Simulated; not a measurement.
# Fe2PtCl6, r2SCAN: a self-consistent calculation at fixed positions

Program: an electronic-structure code (development build), plane waves with its own PAW datasets. The cell is a known structure type with other elements put in, at an estimated volume. It was generated, and needn't be a real material.

## Input

Lengths are in Å, energies in eV and positions fractional. Keys for the starting density, mixing and convergence are left out.

```yaml
crystal:
  lattice:
    - [0.0, 4.50749, 4.50749]
    - [4.50749, 0.0, 4.50749]
    - [4.50749, 4.50749, 0.0]
  atoms:
    - { symbol: Fe, position: [0.25, 0.25, 0.25] }
    - { symbol: Fe, position: [0.75, 0.75, 0.75] }
    - { symbol: Pt, position: [0.0, 0.0, 0.0] }
    - { symbol: Cl, position: [0.76, 0.24, 0.24] }
    - { symbol: Cl, position: [0.24, 0.76, 0.24] }
    - { symbol: Cl, position: [0.24, 0.76, 0.76] }
    - { symbol: Cl, position: [0.76, 0.24, 0.76] }
    - { symbol: Cl, position: [0.24, 0.24, 0.76] }
    - { symbol: Cl, position: [0.76, 0.76, 0.24] }
kpoints:
  mp_grid: { grid: [4, 4, 4], shift: [0.0, 0.0, 0.0] }
magnetization:
  spin_polarized: false
scf:
  occupations: { method: fermi_dirac, width: 0.0409 }
  lower_state_search: "off"
hamiltonian:
  pseudopotentials: { kind: paw }
  xc: r2scan
basis:
  ecutwfc: 500
```

## Result

- Free energy: -28002.1652 eV per cell, -3111.3517 eV per atom (its zero depends on the PAW datasets)
- Energy extrapolated to zero smearing: -28002.0638 eV per cell
- Valence electrons: 92
- k-points at the start of the run: 8
- Spin: not polarised

Electrons near each atom are the smooth valence density's integral over a sphere (radii in Å: Fe 1.40, Pt 1.40, Cl 1.28). The spheres may overlap, only waves up to 11 Å⁻¹ are summed, and the values aren't ionic charges.

| Atom | Electrons |
|---|---|
| Fe 1 | 14.73 |
| Fe 2 | 14.73 |
| Pt 3 | 18.10 |
| Cl 4 | 6.39 |
| Cl 5 | 6.39 |
| Cl 6 | 6.39 |
| Cl 7 | 6.39 |
| Cl 8 | 6.39 |
| Cl 9 | 6.39 |

Long-wave Fourier components of the smooth valence density, as its integral over the cell times exp(-iG·r), in electrons:

| h k l | d, Å | Re | Im |
|---|---|---|---|
| 0 0 1 | 5.205 | 16.9 | 0.00 |
| 0 1 0 | 5.205 | 16.9 | 0.00 |
| 1 0 0 | 5.205 | 16.9 | 0.00 |
| 1 1 1 | 5.205 | 16.9 | 0.00 |
| 0 1 1 | 4.508 | -2.65 | 0.00 |
| 1 0 1 | 4.508 | -2.65 | 0.00 |
| 1 1 0 | 4.508 | -2.65 | 0.00 |
| 0 1 -1 | 3.187 | 27.2 | 0.00 |
| 1 0 -1 | 3.187 | 27.2 | 0.00 |
| 1 1 2 | 3.187 | 27.2 | 0.00 |
| 1 2 1 | 3.187 | 27.2 | 0.00 |
| 1 -1 0 | 3.187 | 27.2 | 0.00 |
| 2 1 1 | 3.187 | 27.2 | 0.00 |
| 0 1 2 | 2.718 | 9.42 | 0.00 |

This state isn't known to be the ground state.
